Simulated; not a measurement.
# LaAu2Pd2, PBE: a self-consistent calculation at fixed positions

Program: an electronic-structure code (development build), plane waves with its own PAW datasets. The cell is a known structure type with other elements put in, then strained and with its atoms displaced. It was generated, and needn't be a real material.

## Input

Lengths are in Å, energies in eV and positions fractional. Keys for the starting density, mixing and convergence are left out.

```yaml
crystal:
  lattice:
    - [-0.00334, 4.322726, -0.078075]
    - [4.303943, -0.00334, -0.038116]
    - [2.195035, 2.251323, -5.191601]
  atoms:
    - { symbol: La, position: [0.006203, 0.000993, 0.015567] }
    - { symbol: Au, position: [0.370114, 0.403468, 0.232563] }
    - { symbol: Au, position: [0.584326, 0.592754, 0.80186] }
    - { symbol: Pd, position: [0.748245, 0.243701, 0.485143] }
    - { symbol: Pd, position: [0.23948, 0.75172, 0.509757] }
kpoints:
  mp_grid: { grid: [5, 5, 4], shift: [0.5, 0.0, 0.5] }
magnetization:
  spin_polarized: false
scf:
  occupations: { method: fermi_dirac }
  lower_state_search: "off"
hamiltonian:
  pseudopotentials: { kind: paw }
  xc: pbe
basis:
  ecutwfc: 420
```

## Result

- Free energy: -46495.1038 eV per cell, -9299.0208 eV per atom (its zero depends on the PAW datasets)
- Energy extrapolated to zero smearing: -46495.0715 eV per cell
- Valence electrons: 85
- k-points at the start of the run: 50
- Spin: not polarised

Electrons near each atom are the smooth valence density's integral over a sphere (radii in Å: La 1.40, Au 1.40, Pd 1.40). The spheres may overlap, only waves up to 11 Å⁻¹ are summed, and the values aren't ionic charges.

| Atom | Electrons |
|---|---|
| La 1 | 8.18 |
| Au 2 | 18.50 |
| Au 3 | 18.38 |
| Pd 4 | 17.47 |
| Pd 5 | 17.45 |

Long-wave Fourier components of the smooth valence density, as its integral over the cell times exp(-iG·r), in electrons:

| h k l | d, Å | Re | Im |
|---|---|---|---|
| 0 0 1 | 5.130 | -16.5 | -1.97 |
| 1 0 1 | 4.034 | -15.0 | -1.55 |
| 0 1 1 | 3.994 | -17.6 | 1.28 |
| 0 1 0 | 3.944 | -17.0 | -0.30 |
| 1 0 0 | 3.932 | -15.4 | -3.37 |
| 1 -1 0 | 3.052 | 3.95 | 2.40 |
| 1 1 1 | 3.046 | 4.13 | -1.10 |
| 1 0 2 | 2.730 | 9.94 | -1.67 |
| 0 1 2 | 2.701 | 17.6 | -2.67 |
| 1 1 2 | 2.664 | 26.5 | 0.85 |
| 0 1 -1 | 2.655 | 11.7 | 1.20 |
| 1 -1 1 | 2.638 | 29.9 | 0.58 |
| 1 0 -1 | 2.636 | 9.58 | 2.36 |
| 1 -1 -1 | 2.608 | 26.2 | 1.02 |

This state isn't known to be the ground state.
